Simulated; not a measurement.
# Mn2F6K2, PBE: a self-consistent calculation at fixed positions

Program: an electronic-structure code (development build), plane waves with its own PAW datasets. The cell is strained, with displaced atoms. It was generated, and needn't be a real material.

## Input

Lengths are in Å, energies in eV and positions fractional. Keys for the starting density, mixing and convergence are left out.

```yaml
crystal:
  lattice:
    - [8.462412, -0.023409, -0.00481]
    - [-0.011705, 4.210698, -0.008849]
    - [-0.002405, -0.008849, 4.300192]
  atoms:
    - { symbol: Mn, position: [0.242599, 0.500326, 0.498313] }
    - { symbol: Mn, position: [0.75114, 0.51873, 0.50186] }
    - { symbol: F, position: [0.972343, 0.514375, 0.519915] }
    - { symbol: F, position: [0.466046, 0.516176, 0.492254] }
    - { symbol: F, position: [0.240358, 0.999275, 0.504667] }
    - { symbol: F, position: [0.744455, 0.034751, 0.521249] }
    - { symbol: F, position: [0.260839, 0.498097, 0.011709] }
    - { symbol: F, position: [0.739423, 0.523554, 0.019661] }
    - { symbol: K, position: [0.982924, 0.998272, 0.040652] }
    - { symbol: K, position: [0.520205, 0.988328, 0.041869] }
kpoints:
  mp_grid: { grid: [2, 4, 4], shift: [0.5, 0.5, 0.5] }
magnetization:
  spin_polarized: false
scf:
  occupations: { method: fermi_dirac, width: 0.0484 }
  lower_state_search: "off"
hamiltonian:
  pseudopotentials: { kind: paw }
  xc: pbe
basis:
  ecutwfc: 420
```

## Result

- Free energy: -15725.9233 eV per cell, -1572.5923 eV per atom (its zero depends on the PAW datasets)
- Energy extrapolated to zero smearing: -15725.8596 eV per cell
- Valence electrons: 90
- k-points at the start of the run: 16
- Spin: not polarised

Electrons near each atom are the smooth valence density's integral over a sphere (radii in Å: Mn 1.40, F 0.96, K 1.40). The spheres may overlap, only waves up to 11 Å⁻¹ are summed, and the values aren't ionic charges.

| Atom | Electrons |
|---|---|
| Mn 1 | 14.38 |
| Mn 2 | 14.47 |
| F 3 | 6.71 |
| F 4 | 6.70 |
| F 5 | 6.67 |
| F 6 | 6.69 |
| F 7 | 6.67 |
| F 8 | 6.68 |
| K 9 | 7.81 |
| K 10 | 7.82 |

Long-wave Fourier components of the smooth valence density, as its integral over the cell times exp(-iG·r), in electrons:

| h k l | d, Å | Re | Im |
|---|---|---|---|
| 1 0 0 | 8.462 | 0.04 | 1.63 |
| 0 0 1 | 4.300 | -24.3 | -3.08 |
| 2 0 0 | 4.231 | -24.9 | 2.39 |
| 0 1 0 | 4.211 | -23.8 | 2.71 |
| 1 0 -1 | 3.835 | -1.18 | 0.45 |
| 1 0 1 | 3.832 | -2.02 | 2.72 |
| 1 -1 0 | 3.778 | 1.32 | 2.04 |
| 1 1 0 | 3.761 | -0.65 | 1.17 |
| 2 0 -1 | 3.018 | 20.3 | -0.55 |
| 0 1 -1 | 3.015 | 19.3 | 1.08 |
| 2 0 1 | 3.014 | 19.9 | -4.43 |
| 0 1 1 | 3.002 | 19.8 | -1.02 |
| 2 -1 0 | 2.993 | 20.5 | -5.20 |
| 2 1 0 | 2.976 | 19.8 | -4.03 |

This state isn't known to be the ground state.
